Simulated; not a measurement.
# Sn2Te4, r2SCAN: a self-consistent calculation at fixed positions

Program: an electronic-structure code (development build), plane waves with its own PAW datasets. The cell is disordered. It was generated, and needn't be a real material.

## Input

Lengths are in Å, energies in eV and positions fractional. Keys for the starting density, mixing and convergence are left out.

```yaml
crystal:
  lattice:
    - [6.155464, -0.017352, 0.2142]
    - [-0.713163, 6.500129, -0.771858]
    - [1.192478, 0.35429, 6.863303]
  atoms:
    - { symbol: Sn, position: [0.857524, 0.670798, 0.5884] }
    - { symbol: Sn, position: [0.316248, 0.370299, 0.640342] }
    - { symbol: Te, position: [0.574772, 0.605931, 0.176344] }
    - { symbol: Te, position: [0.92494, 0.155363, 0.333375] }
    - { symbol: Te, position: [0.750086, 0.163438, 0.862473] }
    - { symbol: Te, position: [0.220281, 0.848968, 0.929337] }
kpoints:
  mp_grid: { grid: [3, 3, 3], shift: [0.5, 0.5, 0.5] }
magnetization:
  spin_polarized: false
scf:
  occupations: { method: fermi_dirac }
  lower_state_search: "off"
hamiltonian:
  pseudopotentials: { kind: paw }
  xc: r2scan
basis:
  ecutwfc: 500
```

## Result

- Free energy: -40052.6922 eV per cell, -6675.4487 eV per atom (its zero depends on the PAW datasets)
- Energy extrapolated to zero smearing: -40052.5881 eV per cell
- Valence electrons: 92
- k-points at the start of the run: 14
- Spin: not polarised

Electrons near each atom are the smooth valence density's integral over a sphere (radii in Å: Sn 1.40, Te 1.40). The spheres may overlap, only waves up to 11 Å⁻¹ are summed, and the values aren't ionic charges.

| Atom | Electrons |
|---|---|
| Sn 1 | 11.84 |
| Sn 2 | 11.84 |
| Te 3 | 13.84 |
| Te 4 | 13.84 |
| Te 5 | 13.82 |
| Te 6 | 13.82 |

Long-wave Fourier components of the smooth valence density, as its integral over the cell times exp(-iG·r), in electrons:

| h k l | d, Å | Re | Im |
|---|---|---|---|
| 0 0 1 | 6.814 | 3.13 | 7.64 |
| 0 1 0 | 6.528 | -1.77 | -1.74 |
| 1 0 0 | 5.998 | 5.12 | 11.1 |
| 1 0 1 | 5.020 | -2.51 | -2.70 |
| 0 1 -1 | 4.867 | 9.22 | 5.50 |
| 1 -1 0 | 4.656 | 8.66 | 5.99 |
| 0 1 1 | 4.575 | 14.4 | 10.2 |
| 1 -1 1 | 4.255 | -5.35 | -16.5 |
| 1 1 0 | 4.211 | 22.3 | -4.22 |
| 1 0 -1 | 4.117 | -18.9 | -5.38 |
| 1 1 1 | 3.752 | -0.91 | -17.9 |
| 1 -1 -1 | 3.533 | -29.1 | 9.50 |
| 1 1 -1 | 3.434 | 43.4 | -0.42 |
| 0 0 2 | 3.407 | -4.34 | 2.29 |

This state isn't known to be the ground state.
